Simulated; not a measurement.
# Si4Cu4Er4, PBE: a self-consistent calculation at fixed positions

Program: an electronic-structure code (development build), plane waves with its own PAW datasets. The cell is strained, with displaced atoms. It was generated, and needn't be a real material.

## Input

Lengths are in Å, energies in eV and positions fractional. Keys for the starting density, mixing and convergence are left out.

```yaml
crystal:
  lattice:
    - [6.265168, 3.579479, 0.20681]
    - [-2.032089, 3.481964, -0.062861]
    - [0.238354, 0.009301, 6.86385]
  atoms:
    - { symbol: Si, position: [0.17841, 0.513028, 0.744873] }
    - { symbol: Si, position: [0.677838, 0.987442, 0.747772] }
    - { symbol: Si, position: [0.32802, 0.009028, 0.250404] }
    - { symbol: Si, position: [0.839339, 0.498238, 0.256581] }
    - { symbol: Cu, position: [0.169101, 0.490702, 0.254044] }
    - { symbol: Cu, position: [0.669663, 0.005238, 0.237143] }
    - { symbol: Cu, position: [0.346786, 0.009725, 0.748585] }
    - { symbol: Cu, position: [0.84151, 0.500204, 0.75161] }
    - { symbol: Er, position: [0.007794, 0.002433, 0.007051] }
    - { symbol: Er, position: [0.50306, 0.506904, 0.995887] }
    - { symbol: Er, position: [0.993285, 0.001556, 0.509761] }
    - { symbol: Er, position: [0.499853, 0.493386, 0.48567] }
kpoints:
  mp_grid: { grid: [3, 5, 3], shift: [0.0, 0.0, 0.0] }
magnetization:
  spin_polarized: false
scf:
  occupations: { method: fermi_dirac }
  lower_state_search: "off"
hamiltonian:
  pseudopotentials: { kind: paw }
  xc: pbe
basis:
  ecutwfc: 420
```

## Result

- Free energy: -77393.6714 eV per cell, -6449.4726 eV per atom (its zero depends on the PAW datasets)
- Energy extrapolated to zero smearing: -77392.5961 eV per cell
- Valence electrons: 180
- k-points at the start of the run: 23
- Spin: not polarised

Electrons near each atom are the smooth valence density's integral over a sphere (radii in Å: Si 1.40, Cu 1.40, Er 1.40). The spheres may overlap, only waves up to 11 Å⁻¹ are summed, and the values aren't ionic charges.

| Atom | Electrons |
|---|---|
| Si 1 | 3.55 |
| Si 2 | 3.60 |
| Si 3 | 3.61 |
| Si 4 | 3.58 |
| Cu 5 | 18.94 |
| Cu 6 | 18.86 |
| Cu 7 | 18.88 |
| Cu 8 | 18.90 |
| Er 9 | 20.14 |
| Er 10 | 20.12 |
| Er 11 | 20.16 |
| Er 12 | 20.13 |

Long-wave Fourier components of the smooth valence density, as its integral over the cell times exp(-iG·r), in electrons:

| h k l | d, Å | Re | Im |
|---|---|---|---|
| 1 0 0 | 7.206 | -0.28 | 0.47 |
| 0 0 1 | 6.853 | 0.81 | -0.88 |
| 1 0 1 | 5.119 | -1.37 | 1.28 |
| 1 0 -1 | 4.825 | -0.31 | -0.28 |
| 0 1 0 | 4.030 | 0.02 | -2.66 |
| 2 0 0 | 3.603 | 32.3 | 1.91 |
| 1 -1 0 | 3.529 | 29.7 | 1.13 |
| 0 1 -1 | 3.522 | 2.38 | -0.05 |
| 1 1 0 | 3.506 | 27.1 | 1.06 |
| 0 1 1 | 3.427 | 0.45 | 2.53 |
| 0 0 2 | 3.426 | -4.88 | -1.35 |
| 2 0 1 | 3.270 | -49.4 | -0.64 |
| 1 -1 1 | 3.212 | 46.5 | -2.00 |
| 1 0 2 | 3.168 | 2.43 | -4.74 |

This state isn't known to be the ground state.
